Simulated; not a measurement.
# Sn2Eu2, PBE: a self-consistent calculation at fixed positions

Program: an electronic-structure code (development build), plane waves with its own PAW datasets. The cell is a known structure type with other elements put in, at an estimated volume. It was generated, and needn't be a real material.

## Input

Lengths are in Å, energies in eV and positions fractional. Keys for the starting density, mixing and convergence are left out.

```yaml
crystal:
  lattice:
    - [5.312111, 0.0, 0.0]
    - [0.0, 5.312111, 0.0]
    - [0.0, 0.0, 4.712356]
  atoms:
    - { symbol: Sn, position: [0.0, 0.0, 0.0] }
    - { symbol: Sn, position: [0.5, 0.5, 0.0] }
    - { symbol: Eu, position: [0.0, 0.5, 0.5] }
    - { symbol: Eu, position: [0.5, 0.0, 0.5] }
kpoints:
  mp_grid: { grid: [4, 4, 4], shift: [0.0, 0.0, 0.0] }
magnetization:
  spin_polarized: false
scf:
  occupations: { method: fermi_dirac }
  lower_state_search: "off"
hamiltonian:
  pseudopotentials: { kind: paw }
  xc: pbe
basis:
  ecutwfc: 420
```

## Result

- Free energy: -29570.4778 eV per cell, -7392.6194 eV per atom (its zero depends on the PAW datasets)
- Energy extrapolated to zero smearing: -29569.6027 eV per cell
- Valence electrons: 62
- k-points at the start of the run: 18
- Spin: not polarised

Electrons near each atom are the smooth valence density's integral over a sphere (radii in Å: Sn 1.40, Eu 1.40). The spheres may overlap, only waves up to 11 Å⁻¹ are summed, and the values aren't ionic charges.

| Atom | Electrons |
|---|---|
| Sn 1 | 12.16 |
| Sn 2 | 12.16 |
| Eu 3 | 14.68 |
| Eu 4 | 14.68 |

Long-wave Fourier components of the smooth valence density, as the integral over the cell of the density times exp(-iG·r), in electrons:

| h k l | d, Å | Re | Im |
|---|---|---|---|
| 0 0 1 | 4.712 | -3.99 | 0.00 |
| 1 1 0 | 3.756 | -3.37 | 0.00 |
| 1 -1 0 | 3.756 | -3.37 | 0.00 |
| 1 1 1 | 2.937 | 34.8 | 0.00 |
| 1 1 -1 | 2.937 | 34.8 | 0.00 |
| 1 -1 1 | 2.937 | 34.8 | 0.00 |
| 1 -1 -1 | 2.937 | 34.8 | 0.00 |
| 0 2 0 | 2.656 | 31.7 | 0.00 |
| 2 0 0 | 2.656 | 31.7 | 0.00 |
| 0 0 2 | 2.356 | 27.5 | 0.00 |
| 0 2 1 | 2.314 | -2.42 | 0.00 |
| 0 2 -1 | 2.314 | -2.42 | 0.00 |
| 2 0 1 | 2.314 | -2.42 | 0.00 |
| 2 0 -1 | 2.314 | -2.42 | 0.00 |

This state isn't known to be the ground state. Spin polarisation was switched off, and a magnetic state may lie much lower.
